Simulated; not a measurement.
# Cu6I6, r2SCAN: a self-consistent calculation at fixed positions

Program: an electronic-structure code (development build), plane waves with its own PAW datasets. The cell matches entry 1542227 of the Crystallography Open Database, at 1.038 times its volume per atom.

## Input

Lengths are in Å, energies in eV and positions fractional. Keys for the starting density, mixing and convergence are left out.

```yaml
crystal:
  lattice:
    - [4.30253339, 0.0, 0.0]
    - [-2.15126669, 3.72610527, 0.0]
    - [0.0, 0.0, 21.11784622]
  atoms:
    - { symbol: Cu, position: [0.3333, 0.6667, 0.375], spin: 1.0 }
    - { symbol: I, position: [0.0, 0.0, 0.3333] }
    - { symbol: Cu, position: [0.0, 0.0, 0.4583], spin: 1.0 }
    - { symbol: I, position: [0.3333, 0.6667, 0.1667] }
    - { symbol: I, position: [0.0, 0.0, 0.6667] }
    - { symbol: Cu, position: [0.6667, 0.3333, 0.7083], spin: 1.0 }
    - { symbol: I, position: [0.6667, 0.3333, 0.8333] }
    - { symbol: Cu, position: [0.0, 0.0, 0.7917], spin: 1.0 }
    - { symbol: I, position: [0.0, 0.0, 0.0] }
    - { symbol: I, position: [0.3333, 0.6667, 0.5] }
    - { symbol: Cu, position: [0.3333, 0.6667, 0.04167], spin: 1.0 }
    - { symbol: Cu, position: [0.0, 0.0, 0.125], spin: 1.0 }
kpoints:
  mp_grid: { grid: [5, 5, 1], shift: [0.0, 0.0, 0.5] }
magnetization:
  spin_polarized: true
scf:
  occupations: { method: gaussian, width: 0.0843 }
hamiltonian:
  pseudopotentials: { kind: paw }
  xc: r2scan
basis:
  ecutwfc: 500
```

## Result

- Free energy: -84957.6094 eV per cell, -7079.8008 eV per atom (its zero depends on the PAW datasets)
- Energy extrapolated to zero smearing: -84957.6094 eV per cell
- Valence electrons: 216
- k-points at the start of the run: 9
- Spin: collinear, with every site's spin moment under 0.01 μB

Electrons near each atom are the smooth valence density's integral over a sphere (radii in Å: Cu 1.40, I 1.40). The spheres may overlap, only waves up to 11 Å⁻¹ are summed, and the values aren't ionic charges.

| Atom | Electrons |
|---|---|
| Cu 1 | 18.43 |
| I 2 | 15.19 |
| Cu 3 | 18.44 |
| I 4 | 15.20 |
| I 5 | 15.19 |
| Cu 6 | 18.41 |
| I 7 | 15.21 |
| Cu 8 | 18.44 |
| I 9 | 15.19 |
| I 10 | 15.20 |
| Cu 11 | 18.43 |
| Cu 12 | 18.44 |

Long-wave Fourier components of the smooth valence density, as its integral over the cell times exp(-iG·r), in electrons:

| h k l | d, Å | Re | Im |
|---|---|---|---|
| 0 0 2 | 10.559 | -0.02 | 0.01 |
| 0 0 3 | 7.039 | 0.01 | -76.1 |
| 0 0 5 | 4.224 | 0.02 | -0.04 |
| 0 1 0 | 3.726 | 41.6 | 24.0 |
| 1 0 0 | 3.726 | 41.6 | -24.0 |
| 1 -1 0 | 3.726 | 41.5 | 24.0 |
| 0 1 1 | 3.669 | 44.0 | -3.10 |
| 0 1 -1 | 3.669 | -44.0 | -3.09 |
| 1 0 1 | 3.669 | -44.0 | 3.09 |
| 1 0 -1 | 3.669 | 44.0 | 3.10 |
| 1 -1 1 | 3.669 | 44.0 | -3.10 |
| 1 -1 -1 | 3.669 | -44.0 | -3.09 |
| 0 0 6 | 3.520 | 68.5 | 0.00 |
| 0 1 2 | 3.514 | 3.63 | 33.2 |

This state isn't known to be the ground state.
